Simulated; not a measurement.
# B2Ge3Lu, PBE with spin-orbit coupling: a self-consistent calculation at fixed positions

Program: an electronic-structure code (development build), plane waves with its own PAW datasets. The cell is a known structure type with other elements put in, at an estimated volume. It was generated, and needn't be a real material.

## Input

Lengths are in Å, energies in eV and positions fractional. Keys for the starting density, mixing and convergence are left out.

```yaml
crystal:
  lattice:
    - [5.678434, 0.0, 0.0]
    - [-2.839217, 4.91767, 0.0]
    - [0.0, 0.0, 3.1895]
  atoms:
    - { symbol: B, position: [0.3333, 0.6667, 0.0] }
    - { symbol: B, position: [0.6666, 0.3333, 0.0] }
    - { symbol: Ge, position: [0.5, 0.0, 0.5] }
    - { symbol: Ge, position: [0.5, 0.5, 0.5] }
    - { symbol: Ge, position: [0.0, 0.5, 0.5] }
    - { symbol: Lu, position: [0.0, 0.0, 0.0] }
kpoints:
  mp_grid: { grid: [4, 4, 6], shift: [0.0, 0.0, 0.0] }
magnetization:
  noncollinear: true
  spin_orbit: true
scf:
  occupations: { method: fermi_dirac }
hamiltonian:
  pseudopotentials: { kind: paw_fr }
  xc: pbe
basis:
  ecutwfc: 420
```

## Result

- Free energy: -27943.2048 eV per cell, -4657.2008 eV per atom (its zero depends on the PAW datasets)
- Energy extrapolated to zero smearing: -27943.1378 eV per cell
- Valence electrons: 73
- k-points at the start of the run: 28
- Spin: spinor wavefunctions, with every site's spin moment under 0.01 μB

Electrons near each atom are the smooth valence density's integral over a sphere (radii in Å: B 1.15, Ge 1.40, Lu 1.40). The spheres may overlap, only waves up to 11 Å⁻¹ are summed, and the values aren't ionic charges.

| Atom | Electrons |
|---|---|
| B 1 | 2.83 |
| B 2 | 2.83 |
| Ge 3 | 13.20 |
| Ge 4 | 13.19 |
| Ge 5 | 13.19 |
| Lu 6 | 22.86 |

Long-wave Fourier components of the smooth valence density, as its integral over the cell times exp(-iG·r), in electrons:

| h k l | d, Å | Re | Im |
|---|---|---|---|
| 0 1 0 | 4.918 | 7.03 | 0.00 |
| 1 0 0 | 4.918 | 7.02 | 0.00 |
| 1 -1 0 | 4.918 | 7.02 | 0.00 |
| 0 0 1 | 3.189 | -9.28 | 0.00 |
| 1 1 0 | 2.839 | 9.79 | 0.00 |
| 1 -2 0 | 2.839 | 9.79 | 0.00 |
| 2 -1 0 | 2.839 | 9.79 | 0.00 |
| 0 1 1 | 2.676 | 23.7 | 0.00 |
| 0 1 -1 | 2.676 | 23.7 | 0.00 |
| 1 0 1 | 2.676 | 23.7 | 0.00 |
| 1 0 -1 | 2.676 | 23.7 | 0.00 |
| 1 -1 1 | 2.676 | 23.7 | 0.00 |
| 1 -1 -1 | 2.676 | 23.7 | 0.00 |
| 0 2 0 | 2.459 | 39.7 | 0.00 |

This state isn't known to be the ground state.
